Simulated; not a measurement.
# Pd4Ca2Mg3Tb3, a composed functional: a self-consistent calculation at fixed positions

Program: an electronic-structure code (development build), plane waves with its own PAW datasets. The cell is a stack of two films. It was generated, and needn't be a real material.

## Input

Lengths are in Å, energies in eV and positions fractional. Keys for the starting density, mixing and convergence are left out.

```yaml
crystal:
  lattice:
    - [3.980211, -0.010122, -0.031282]
    - [0.010122, -3.953899, 0.003946]
    - [-0.170696, -0.021531, 21.371553]
  atoms:
    - { symbol: Pd, position: [0.689464, 0.698281, 0.188552] }
    - { symbol: Pd, position: [0.14607, 0.182705, 0.421021] }
    - { symbol: Pd, position: [0.186902, 0.155358, 0.190444] }
    - { symbol: Pd, position: [0.664577, 0.756876, 0.430184] }
    - { symbol: Ca, position: [0.130457, 0.583482, 0.074377] }
    - { symbol: Ca, position: [0.688554, 0.248647, 0.300682] }
    - { symbol: Mg, position: [0.019309, 0.056445, 0.548086] }
    - { symbol: Mg, position: [0.176947, 0.036059, 0.710451] }
    - { symbol: Mg, position: [0.113448, 0.054274, 0.867127] }
    - { symbol: Tb, position: [0.503641, 0.483635, 0.623747] }
    - { symbol: Tb, position: [0.61457, 0.584318, 0.777031] }
    - { symbol: Tb, position: [0.520649, 0.478815, 0.941557] }
kpoints:
  mp_grid: { grid: [5, 5, 1], shift: [0.0, 0.0, 0.0] }
magnetization:
  spin_polarized: false
scf:
  occupations: { method: fermi_dirac }
  lower_state_search: standard
hamiltonian:
  pseudopotentials: { kind: paw }
  xc: { exchange: r2scan, correlation: pbe }
basis:
  ecutwfc: 500
```

## Result

- Free energy: -67211.7942 eV per cell, -5600.9828 eV per atom (its zero depends on the PAW datasets)
- Energy extrapolated to zero smearing: -67211.5015 eV per cell
- Valence electrons: 179
- k-points at the start of the run: 13
- Spin: not polarised

Electrons near each atom are the smooth valence density's integral over a sphere (radii in Å: Pd 1.40, Ca 1.40, Mg 1.40, Tb 1.40). The spheres may overlap, only waves up to 11 Å⁻¹ are summed, and the values aren't ionic charges.

| Atom | Electrons |
|---|---|
| Pd 1 | 17.20 |
| Pd 2 | 17.16 |
| Pd 3 | 17.20 |
| Pd 4 | 17.10 |
| Ca 5 | 8.33 |
| Ca 6 | 8.32 |
| Mg 7 | 8.84 |
| Mg 8 | 9.04 |
| Mg 9 | 8.96 |
| Tb 10 | 16.77 |
| Tb 11 | 16.77 |
| Tb 12 | 16.75 |

Long-wave Fourier components of the smooth valence density, as its integral over the cell times exp(-iG·r), in electrons:

| h k l | d, Å | Re | Im |
|---|---|---|---|
| 0 0 1 | 21.369 | -10.8 | -4.71 |
| 0 0 2 | 10.685 | -11.4 | 1.60 |
| 0 0 3 | 7.123 | -23.0 | -3.80 |
| 0 0 4 | 5.342 | -10.3 | 48.8 |
| 0 0 5 | 4.274 | 40.4 | 1.09 |
| 1 0 0 | 3.980 | -16.8 | 0.19 |
| 0 1 0 | 3.954 | -12.5 | -4.00 |
| 1 0 -1 | 3.924 | -9.90 | 10.3 |
| 1 0 1 | 3.901 | -0.15 | -20.4 |
| 0 1 1 | 3.889 | -22.5 | -8.18 |
| 0 1 -1 | 3.886 | -14.1 | 20.4 |
| 1 0 -2 | 3.749 | 16.3 | -4.56 |
| 0 1 2 | 3.711 | 2.63 | 7.55 |
| 1 0 2 | 3.710 | -2.92 | -9.50 |

This state isn't known to be the ground state.
